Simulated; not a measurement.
# Cl6Br2SbI3, PBE +U: a self-consistent calculation at fixed positions

Program: an electronic-structure code (development build), plane waves with its own PAW datasets. The cell is strained, with displaced atoms. It was generated, and needn't be a real material.

## Input

Lengths are in Å, energies in eV and positions fractional. Keys for the starting density, mixing and convergence are left out.

```yaml
crystal:
  lattice:
    - [7.109027, 0.062668, -0.015331]
    - [1.172367, 7.178154, 0.100001]
    - [0.927619, 0.248273, 7.916142]
  atoms:
    - { symbol: Cl, position: [0.716046, 0.696919, 0.438321] }
    - { symbol: Cl, position: [0.289465, 0.300778, 0.558399] }
    - { symbol: Cl, position: [0.846302, 0.232739, 0.499888] }
    - { symbol: Cl, position: [0.14999, 0.769411, 0.504374] }
    - { symbol: Br, position: [0.489948, 0.248481, 0.912118] }
    - { symbol: Br, position: [0.512402, 0.752696, 0.101266] }
    - { symbol: Sb, position: [0.006845, 0.506549, 0.494619] }
    - { symbol: I, position: [0.663932, 0.235208, 0.173831] }
    - { symbol: I, position: [0.322676, 0.780487, 0.831203] }
    - { symbol: I, position: [0.001249, 0.001897, 0.007519] }
    - { symbol: Cl, position: [0.101436, 0.470827, 0.202078] }
    - { symbol: Cl, position: [0.898996, 0.520358, 0.802389] }
kpoints:
  mp_grid: { grid: [3, 3, 3], shift: [0.5, 0.0, 0.0] }
magnetization:
  spin_polarized: false
scf:
  occupations: { method: gaussian, width: 0.1353 }
  lower_state_search: "off"
hamiltonian:
  pseudopotentials: { kind: paw }
  xc: pbe
  hubbard:
    projectors: all-electron-ortho-atomic
    sites: [{ species: I, l: p, u_eff: 1.93 }]
basis:
  ecutwfc: 420
```

## Result

- Free energy: -41068.4398 eV per cell, -3422.3700 eV per atom (its zero depends on the PAW datasets)
- Energy extrapolated to zero smearing: -41068.4398 eV per cell
- Valence electrons: 122
- k-points at the start of the run: 14
- Spin: not polarised

Electrons near each atom are the smooth valence density's integral over a sphere (radii in Å: Cl 1.28, Br 1.40, Sb 1.40, I 1.40). The spheres may overlap, only waves up to 11 Å⁻¹ are summed, and the values aren't ionic charges.

| Atom | Electrons |
|---|---|
| Cl 1 | 6.21 |
| Cl 2 | 6.20 |
| Cl 3 | 6.17 |
| Cl 4 | 6.22 |
| Br 5 | 5.98 |
| Br 6 | 5.91 |
| Sb 7 | 13.21 |
| I 8 | 14.95 |
| I 9 | 14.92 |
| I 10 | 14.98 |
| Cl 11 | 6.20 |
| Cl 12 | 6.16 |

Eigenvalues of the Hubbard occupation matrices (for one spin):

- I 8 5p: 0.51 0.79 0.99
- I 9 5p: 0.53 0.77 0.99
- I 10 5p: 0.47 0.97 0.99

Long-wave Fourier components of the smooth valence density, as its integral over the cell times exp(-iG·r), in electrons:

| h k l | d, Å | Re | Im |
|---|---|---|---|
| 0 0 1 | 7.914 | 6.43 | -1.84 |
| 0 1 0 | 7.161 | -8.35 | -0.29 |
| 1 0 0 | 6.967 | 16.3 | -1.02 |
| 1 0 1 | 5.526 | 5.31 | 0.19 |
| 1 1 0 | 5.461 | 13.8 | 0.47 |
| 0 1 1 | 5.432 | 10.5 | 0.37 |
| 0 1 -1 | 5.196 | 42.5 | -1.47 |
| 1 0 -1 | 4.976 | -32.7 | -0.48 |
| 1 1 1 | 4.762 | 41.6 | -1.62 |
| 1 -1 0 | 4.629 | -26.7 | -2.36 |
| 1 1 -1 | 4.268 | 18.2 | -1.44 |
| 1 -1 1 | 4.069 | 11.8 | -1.88 |
| 0 0 2 | 3.957 | 20.8 | -0.15 |
| 1 -1 -1 | 3.925 | 5.38 | 0.33 |

This state isn't known to be the ground state.
